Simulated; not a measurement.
# Cd4Se6K4, a composed functional: a self-consistent calculation at fixed positions

Program: an electronic-structure code (development build), plane waves with its own PAW datasets. The cell is a known structure type with other elements put in, then strained and with its atoms displaced. It was generated, and needn't be a real material.

## Input

Lengths are in Å, energies in eV and positions fractional. Keys for the starting density, mixing and convergence are left out.

```yaml
crystal:
  lattice:
    - [7.235616, -0.31419, 0.107767]
    - [-0.329172, 7.249337, -0.014141]
    - [-3.156008, 0.128908, 6.398935]
  atoms:
    - { symbol: Cd, position: [0.308101, 0.128253, 0.05178] }
    - { symbol: Cd, position: [0.705965, 0.633465, 0.436233] }
    - { symbol: Cd, position: [0.68136, 0.878396, 0.93761] }
    - { symbol: Cd, position: [0.332966, 0.341219, 0.559933] }
    - { symbol: Se, position: [0.411439, 0.363875, 0.283498] }
    - { symbol: Se, position: [0.619599, 0.879286, 0.235033] }
    - { symbol: Se, position: [0.593546, 0.62324, 0.713638] }
    - { symbol: Se, position: [0.387354, 0.12355, 0.767049] }
    - { symbol: K, position: [0.199344, 0.86794, 0.437593] }
    - { symbol: K, position: [0.822165, 0.366128, 0.088998] }
    - { symbol: K, position: [0.841961, 0.128531, 0.582086] }
    - { symbol: K, position: [0.175902, 0.637838, 0.942826] }
    - { symbol: Se, position: [0.020673, 0.001442, 0.014661] }
    - { symbol: Se, position: [0.000545, 0.473276, 0.519702] }
kpoints:
  mp_grid: { grid: [3, 3, 3], shift: [0.5, 0.5, 0.0] }
magnetization:
  spin_polarized: false
scf:
  occupations: { method: gaussian, width: 0.0253 }
  lower_state_search: "off"
hamiltonian:
  pseudopotentials: { kind: paw }
  xc: { exchange: rpw86, correlation: vwn5 }
basis:
  ecutwfc: 420
```

## Result

- Free energy: -72978.7461 eV per cell, -5212.7676 eV per atom (its zero depends on the PAW datasets)
- Energy extrapolated to zero smearing: -72978.7461 eV per cell
- Valence electrons: 212
- k-points at the start of the run: 14
- Spin: not polarised

Electrons near each atom are the smooth valence density's integral over a sphere (radii in Å: Cd 1.40, Se 1.40, K 1.40). The spheres may overlap, only waves up to 11 Å⁻¹ are summed, and the values aren't ionic charges.

| Atom | Electrons |
|---|---|
| Cd 1 | 19.50 |
| Cd 2 | 19.29 |
| Cd 3 | 19.17 |
| Cd 4 | 19.52 |
| Se 5 | 15.58 |
| Se 6 | 15.55 |
| Se 7 | 15.41 |
| Se 8 | 15.85 |
| K 9 | 7.93 |
| K 10 | 7.90 |
| K 11 | 7.97 |
| K 12 | 7.90 |
| Se 13 | 15.75 |
| Se 14 | 15.41 |

Long-wave Fourier components of the smooth valence density, as its integral over the cell times exp(-iG·r), in electrons:

| h k l | d, Å | Re | Im |
|---|---|---|---|
| 0 1 0 | 7.228 | 5.38 | -5.70 |
| 1 0 0 | 6.521 | -31.8 | -0.62 |
| 0 0 1 | 6.445 | -3.15 | 0.60 |
| 1 0 -1 | 6.061 | -1.67 | -2.55 |
| 1 -1 0 | 5.049 | 51.5 | -6.18 |
| 1 -1 -1 | 4.822 | -2.90 | 3.25 |
| 0 1 -1 | 4.815 | 56.5 | 3.60 |
| 0 1 1 | 4.806 | 59.1 | 2.56 |
| 1 1 0 | 4.658 | -51.3 | -4.42 |
| 1 1 -1 | 4.485 | -0.05 | 3.41 |
| 1 0 1 | 3.836 | 6.69 | -4.43 |
| 0 2 0 | 3.614 | 13.2 | 2.46 |
| 2 0 -1 | 3.594 | -0.10 | -14.6 |
| 1 0 -2 | 3.556 | 61.6 | 0.11 |

This state isn't known to be the ground state.
